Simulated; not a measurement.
# Ru4Ge4Th2, PBE: a self-consistent calculation at fixed positions

Program: an electronic-structure code (development build), plane waves with its own PAW datasets. The cell is a crystal's, with a point defect. It was generated, and needn't be a real material.

## Input

Lengths are in Å, energies in eV and positions fractional. Keys for the starting density, mixing and convergence are left out.

```yaml
crystal:
  lattice:
    - [-2.036732, 6.247508, 4.857414]
    - [4.405973, 0.095545, 0.019674]
    - [2.227823, 2.365048, -5.138998]
  atoms:
    - { symbol: Ru, position: [0.187882, 0.410448, 0.427553] }
    - { symbol: Ge, position: [0.682887, 0.389853, 0.940085] }
    - { symbol: Ge, position: [0.309305, 0.626415, 0.053278] }
    - { symbol: Ge, position: [0.810733, 0.626992, 0.551591] }
    - { symbol: Th, position: [0.007125, 0.991623, 0.977299] }
    - { symbol: Th, position: [0.521629, 0.996968, 0.521805] }
    - { symbol: Ru, position: [0.359005, 0.252252, 0.874536] }
    - { symbol: Ru, position: [0.865317, 0.241001, 0.377767] }
    - { symbol: Ru, position: [0.146481, 0.769967, 0.617208] }
    - { symbol: Ge, position: [0.627653, 0.749955, 0.118451] }
kpoints:
  mp_grid: { grid: [3, 5, 4], shift: [0.0, 0.0, 0.0] }
magnetization:
  spin_polarized: false
scf:
  occupations: { method: fermi_dirac }
  lower_state_search: "off"
hamiltonian:
  pseudopotentials: { kind: paw }
  xc: pbe
basis:
  ecutwfc: 420
```

## Result

- Free energy: -67164.1353 eV per cell, -6716.4135 eV per atom (its zero depends on the PAW datasets)
- Energy extrapolated to zero smearing: -67163.9782 eV per cell
- Valence electrons: 144
- k-points at the start of the run: 31
- Spin: not polarised

Electrons near each atom are the smooth valence density's integral over a sphere (radii in Å: Ru 1.40, Ge 1.40, Th 1.40). The spheres may overlap, only waves up to 11 Å⁻¹ are summed, and the values aren't ionic charges.

| Atom | Electrons |
|---|---|
| Ru 1 | 15.31 |
| Ge 2 | 13.27 |
| Ge 3 | 13.40 |
| Ge 4 | 13.30 |
| Th 5 | 8.50 |
| Th 6 | 8.52 |
| Ru 7 | 15.29 |
| Ru 8 | 15.28 |
| Ru 9 | 15.24 |
| Ge 10 | 13.17 |

Long-wave Fourier components of the smooth valence density, as the integral over the cell of the density times exp(-iG·r), in electrons:

| h k l | d, Å | Re | Im |
|---|---|---|---|
| 1 0 0 | 7.733 | 0.75 | -3.61 |
| 0 0 1 | 5.490 | -2.14 | 1.74 |
| 1 0 -1 | 5.070 | -36.9 | 0.53 |
| 0 1 0 | 4.055 | -20.1 | 1.91 |
| 1 0 1 | 4.052 | -16.9 | -3.28 |
| 1 -1 -1 | 4.022 | -13.9 | -4.71 |
| 0 1 1 | 3.931 | -1.06 | 2.25 |
| 2 0 0 | 3.866 | -27.5 | -2.54 |
| 1 -1 0 | 3.809 | -0.54 | 1.60 |
| 2 0 -1 | 3.579 | 2.23 | 0.18 |
| 1 1 0 | 3.406 | 2.64 | 0.84 |
| 2 -1 -1 | 3.291 | -0.24 | -2.03 |
| 1 1 1 | 3.145 | 7.85 | -1.56 |
| 2 -1 0 | 3.009 | 7.20 | 1.71 |

This state isn't known to be the ground state.
